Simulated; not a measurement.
# CuC2N2S2, a composed functional: a self-consistent calculation at fixed positions

Program: an electronic-structure code (development build), plane waves with its own PAW datasets. The cell matches entry 1559345 of the Crystallography Open Database, at 1.041 times its volume per atom.

## Input

Lengths are in Å, energies in eV and positions fractional. Keys for the starting density, mixing and convergence are left out.

```yaml
crystal:
  lattice:
    - [3.968802, 0.0, 0.0]
    - [1.682927, 5.257236, 0.0]
    - [0.528284, 1.120002, 6.0236]
  atoms:
    - { symbol: Cu, position: [0.0, 0.0, 0.0] }
    - { symbol: C, position: [0.22451, 0.51547, 0.78756] }
    - { symbol: C, position: [0.77549, 0.48453, 0.21244] }
    - { symbol: "N", position: [0.84415, 0.28463, 0.15861] }
    - { symbol: "N", position: [0.15585, 0.71537, 0.84139] }
    - { symbol: S, position: [0.32667, 0.22294, 0.71543] }
    - { symbol: S, position: [0.67333, 0.77706, 0.28457] }
kpoints:
  mp_grid: { grid: [3, 3, 2], shift: [0, 0, 0] }
magnetization:
  spin_polarized: false
scf:
  occupations: { method: fermi_dirac, width: 0.0147 }
hamiltonian:
  pseudopotentials: { kind: paw }
  xc:
    exchange: pbe
    correlation: pbe
    exx: { coeff: 0.163, omega: 0.299 }
basis:
  ecutwfc: 420
```

## Result

The hybrid ran on the mesh above. Its free energy and density were then corrected to a 5×4×3 mesh, by adding the change that a PBE run showed between the two meshes.

- Free energy: -9696.3677 eV per cell, -1385.1954 eV per atom (its zero depends on the PAW datasets)
- Valence electrons: 49
- k-points at the start of the run: 10
- Spin: not polarised

Electrons near each atom are the smooth valence density's integral over a sphere (radii in Å: Cu 1.40, C 1.06, N 1.02, S 1.32). The spheres may overlap, only waves up to 11 Å⁻¹ are summed, and the values aren't ionic charges.

| Atom | Electrons |
|---|---|
| Cu 1 | 18.73 |
| C 2 | 4.81 |
| C 3 | 4.81 |
| N 4 | 5.39 |
| N 5 | 5.39 |
| S 6 | 5.55 |
| S 7 | 5.55 |

Long-wave Fourier components of the smooth valence density, as the integral over the cell of the density times exp(-iG·r), in electrons:

| h k l | d, Å | Re | Im |
|---|---|---|---|
| 0 0 1 | 6.024 | 21.9 | 0.00 |
| 0 1 0 | 5.169 | 10.3 | 0.00 |
| 0 1 1 | 4.333 | 14.2 | 0.00 |
| 1 0 0 | 3.779 | 17.8 | 0.00 |
| 0 1 -1 | 3.610 | 13.5 | 0.00 |
| 1 1 0 | 3.597 | 14.2 | 0.00 |
| 1 1 1 | 3.320 | 8.03 | 0.00 |
| 1 0 1 | 3.240 | 32.2 | 0.00 |
| 1 0 -1 | 3.163 | 3.44 | 0.00 |
| 0 0 2 | 3.012 | 3.19 | 0.00 |
| 1 1 -1 | 2.899 | 27.2 | 0.00 |
| 0 1 2 | 2.838 | 9.85 | 0.00 |
| 1 -1 0 | 2.695 | 10.4 | 0.00 |
| 0 2 0 | 2.584 | 7.88 | 0.00 |

This state isn't known to be the ground state.
